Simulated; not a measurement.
# V2O12Mn2Sr4, PBE +U: a self-consistent calculation at fixed positions

Program: an electronic-structure code (development build), plane waves with its own PAW datasets. The cell is a known structure type with other elements put in, at an estimated volume. It was generated, and needn't be a real material.

## Input

Lengths are in Å, energies in eV and positions fractional. Keys for the starting density, mixing and convergence are left out.

```yaml
crystal:
  lattice:
    - [3.98604608, 7.97209216, 3.98604608]
    - [3.98604608, 0.0, 3.98604608]
    - [-3.98604608, 0.0, 3.98604608]
  atoms:
    - { symbol: V, position: [0.0, 0.0, 0.0] }
    - { symbol: V, position: [0.5, 0.0, 0.5] }
    - { symbol: O, position: [0.0, 0.25, 0.75] }
    - { symbol: O, position: [0.5, 0.25, 0.25] }
    - { symbol: O, position: [0.25, 0.75, 0.0] }
    - { symbol: O, position: [0.75, 0.75, 0.5] }
    - { symbol: O, position: [0.0, 0.75, 0.25] }
    - { symbol: O, position: [0.5, 0.75, 0.75] }
    - { symbol: O, position: [0.25, 0.25, 0.5] }
    - { symbol: O, position: [0.75, 0.25, 0.0] }
    - { symbol: O, position: [0.0, 0.25, 0.25] }
    - { symbol: O, position: [0.5, 0.25, 0.75] }
    - { symbol: O, position: [0.0, 0.75, 0.75] }
    - { symbol: O, position: [0.5, 0.75, 0.25] }
    - { symbol: Mn, position: [0.0, 0.5, 0.5] }
    - { symbol: Mn, position: [0.5, 0.5, 0.0] }
    - { symbol: Sr, position: [0.25, 0.25, 0.0] }
    - { symbol: Sr, position: [0.75, 0.25, 0.5] }
    - { symbol: Sr, position: [0.25, 0.75, 0.5] }
    - { symbol: Sr, position: [0.75, 0.75, 0.0] }
kpoints:
  mp_grid: { grid: [3, 4, 3], shift: [0.5, 0.0, 0.5] }
magnetization:
  spin_polarized: true
scf:
  occupations: { method: fermi_dirac }
hamiltonian:
  pseudopotentials: { kind: paw }
  xc: pbe
  hubbard:
    projectors: all-electron-ortho-atomic
    sites:
      - { species: Mn, l: d, u_eff: 5.71 }
      - { species: V, l: d, u_eff: 1.74 }
basis:
  ecutwfc: 420
```

## Result

- Free energy: -34618.1062 eV per cell, -1730.9053 eV per atom (its zero depends on the PAW datasets)
- Energy extrapolated to zero smearing: -34618.0681 eV per cell
- Valence electrons: 168
- k-points at the start of the run: 14
- Spin: collinear
- Total spin moment of the cell: about 8.0 μB

Electrons near each atom are the smooth valence density's integral over a sphere (radii in Å: V 1.40, O 0.95, Mn 1.40, Sr 1.40). The spheres may overlap, only waves up to 11 Å⁻¹ are summed, and the values aren't ionic charges. The spin moments are the program's own, from other spheres that don't overlap.

| Atom | Electrons | Spin moment, μB |
|---|---|---|
| V 1 | 12.75 | 0.30 |
| V 2 | 12.75 | 0.30 |
| O 3 | 5.65 | -0.07 |
| O 4 | 5.65 | -0.07 |
| O 5 | 5.65 | -0.07 |
| O 6 | 5.65 | -0.07 |
| O 7 | 5.65 | -0.07 |
| O 8 | 5.65 | -0.07 |
| O 9 | 5.65 | -0.07 |
| O 10 | 5.65 | -0.07 |
| O 11 | 5.65 | -0.07 |
| O 12 | 5.65 | -0.07 |
| O 13 | 5.65 | -0.07 |
| O 14 | 5.65 | -0.07 |
| Mn 15 | 14.96 | 3.57 |
| Mn 16 | 14.96 | 3.57 |
| Sr 17 | 8.01 | 0.00 |
| Sr 18 | 8.01 | 0.00 |
| Sr 19 | 8.01 | 0.00 |
| Sr 20 | 8.01 | 0.00 |

Long-wave Fourier components of the smooth valence density, as its integral over the cell times exp(-iG·r), in electrons:

| h k l | d, Å | Re | Im |
|---|---|---|---|
| 2 1 0 | 4.603 | -4.23 | 0.00 |
| 0 1 0 | 4.603 | -4.23 | 0.00 |
| 1 0 1 | 4.603 | -4.23 | 0.00 |
| 1 0 -1 | 4.603 | -4.23 | 0.00 |
| 1 1 1 | 3.986 | 38.8 | 0.00 |
| 1 1 -1 | 3.986 | 38.8 | 0.00 |
| 2 0 0 | 3.986 | 38.7 | 0.00 |
| 0 0 2 | 2.819 | 34.9 | 0.00 |
| 1 -1 1 | 2.819 | 34.9 | 0.00 |
| 1 -1 -1 | 2.819 | 34.9 | 0.00 |
| 2 2 0 | 2.819 | 34.9 | 0.00 |
| 3 1 1 | 2.819 | 34.9 | 0.00 |
| 3 1 -1 | 2.819 | 34.9 | 0.00 |
| 0 1 -2 | 2.404 | -4.11 | 0.00 |

This state isn't known to be the ground state.
